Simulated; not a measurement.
# Pa, a composed functional: a self-consistent calculation at fixed positions

Program: an electronic-structure code (development build), plane waves with its own PAW datasets. The cell is a known structure type with other elements put in, at an estimated volume. It was generated, and needn't be a real material.

## Input

Lengths are in Å, energies in eV and positions fractional. Keys for the starting density, mixing and convergence are left out.

```yaml
crystal:
  lattice:
    - [0.0, 2.36165, 2.36165]
    - [2.36165, 0.0, 2.36165]
    - [2.36165, 2.36165, 0.0]
  atoms:
    - { symbol: Pa, position: [0.0, 0.0, 0.0] }
kpoints:
  mp_grid: { grid: [7, 7, 7], shift: [0.0, 0.0, 0.0] }
magnetization:
  spin_polarized: false
scf:
  occupations: { method: fermi_dirac }
  lower_state_search: "off"
hamiltonian:
  pseudopotentials: { kind: paw }
  xc: { exchange: slater, correlation: pbe }
basis:
  ecutwfc: 420
```

## Result

- Free energy: -13171.7100 eV per cell, -13171.7100 eV per atom (its zero depends on the PAW datasets)
- Energy extrapolated to zero smearing: -13171.6651 eV per cell
- Valence electrons: 13
- k-points at the start of the run: 20
- Spin: not polarised

Electrons near each atom are the smooth valence density's integral over a sphere (radii in Å: Pa 1.40). The spheres may overlap, only waves up to 11 Å⁻¹ are summed, and the values aren't ionic charges.

| Atom | Electrons |
|---|---|
| Pa 1 | 9.87 |

Long-wave Fourier components of the smooth valence density, as its integral over the cell times exp(-iG·r), in electrons:

| h k l | d, Å | Re | Im |
|---|---|---|---|
| 0 0 1 | 2.727 | 3.81 | 0.00 |
| 0 1 0 | 2.727 | 3.81 | 0.00 |
| 1 0 0 | 2.727 | 3.81 | 0.00 |
| 1 1 1 | 2.727 | 3.81 | 0.00 |
| 0 1 1 | 2.362 | 2.68 | 0.00 |
| 1 0 1 | 2.362 | 2.68 | 0.00 |
| 1 1 0 | 2.362 | 2.68 | 0.00 |
| 0 1 -1 | 1.670 | 0.71 | 0.00 |
| 1 0 -1 | 1.670 | 0.71 | 0.00 |
| 1 1 2 | 1.670 | 0.71 | 0.00 |
| 1 -1 0 | 1.670 | 0.71 | 0.00 |
| 1 2 1 | 1.670 | 0.71 | 0.00 |
| 2 1 1 | 1.670 | 0.71 | 0.00 |
| 0 1 2 | 1.424 | 0.07 | 0.00 |

This state isn't known to be the ground state.
